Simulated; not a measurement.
# Hg4, r2SCAN: a self-consistent calculation at fixed positions

Program: an electronic-structure code (development build), plane waves with its own PAW datasets. The cell is a known structure type with other elements put in, then strained and with its atoms displaced. It was generated, and needn't be a real material.

## Input

Lengths are in Å, energies in eV and positions fractional. Keys for the starting density, mixing and convergence are left out.

```yaml
crystal:
  lattice:
    - [6.00389, 0.029404, 0.019282]
    - [-2.976481, 5.146303, -0.020584]
    - [0.031442, -0.020604, 9.847916]
  atoms:
    - { symbol: Hg, position: [0.315653, 0.661927, 0.125862] }
    - { symbol: Hg, position: [0.667985, 0.323523, 0.616916] }
    - { symbol: Hg, position: [0.330845, 0.66165, 0.380611] }
    - { symbol: Hg, position: [0.643854, 0.332871, 0.873171] }
kpoints:
  mp_grid: { grid: [4, 4, 2], shift: [0.0, 0.0, 0.5] }
magnetization:
  spin_polarized: false
scf:
  occupations: { method: fermi_dirac }
  lower_state_search: "off"
hamiltonian:
  pseudopotentials: { kind: paw }
  xc: r2scan
basis:
  ecutwfc: 500
```

## Result

- Free energy: -55308.7206 eV per cell, -13827.1802 eV per atom (its zero depends on the PAW datasets)
- Energy extrapolated to zero smearing: -55308.7206 eV per cell
- Valence electrons: 80
- k-points at the start of the run: 16
- Spin: not polarised

Electrons near each atom are the smooth valence density's integral over a sphere (radii in Å: Hg 1.40). The spheres may overlap, only waves up to 11 Å⁻¹ are summed, and the values aren't ionic charges.

| Atom | Electrons |
|---|---|
| Hg 1 | 18.61 |
| Hg 2 | 18.60 |
| Hg 3 | 18.61 |
| Hg 4 | 18.60 |

Long-wave Fourier components of the smooth valence density, as its integral over the cell times exp(-iG·r), in electrons:

| h k l | d, Å | Re | Im |
|---|---|---|---|
| 0 0 1 | 9.848 | -1.36 | -0.13 |
| 1 0 0 | 5.212 | -33.8 | -2.27 |
| 1 -1 0 | 5.168 | -33.6 | -1.01 |
| 0 1 0 | 5.161 | -33.7 | -1.05 |
| 0 0 2 | 4.924 | 2.52 | 0.04 |
| 1 0 1 | 4.613 | -38.5 | -4.18 |
| 1 0 -1 | 4.600 | 38.7 | 0.87 |
| 1 -1 1 | 4.590 | 40.5 | -0.02 |
| 0 1 -1 | 4.579 | -38.8 | -0.70 |
| 0 1 1 | 4.563 | 38.7 | 1.82 |
| 1 -1 -1 | 4.561 | -36.8 | -3.03 |
| 1 0 2 | 3.585 | -0.46 | -2.77 |
| 1 -1 2 | 3.578 | -0.35 | 3.65 |
| 1 0 -2 | 3.573 | -1.46 | 3.29 |

This state isn't known to be the ground state.
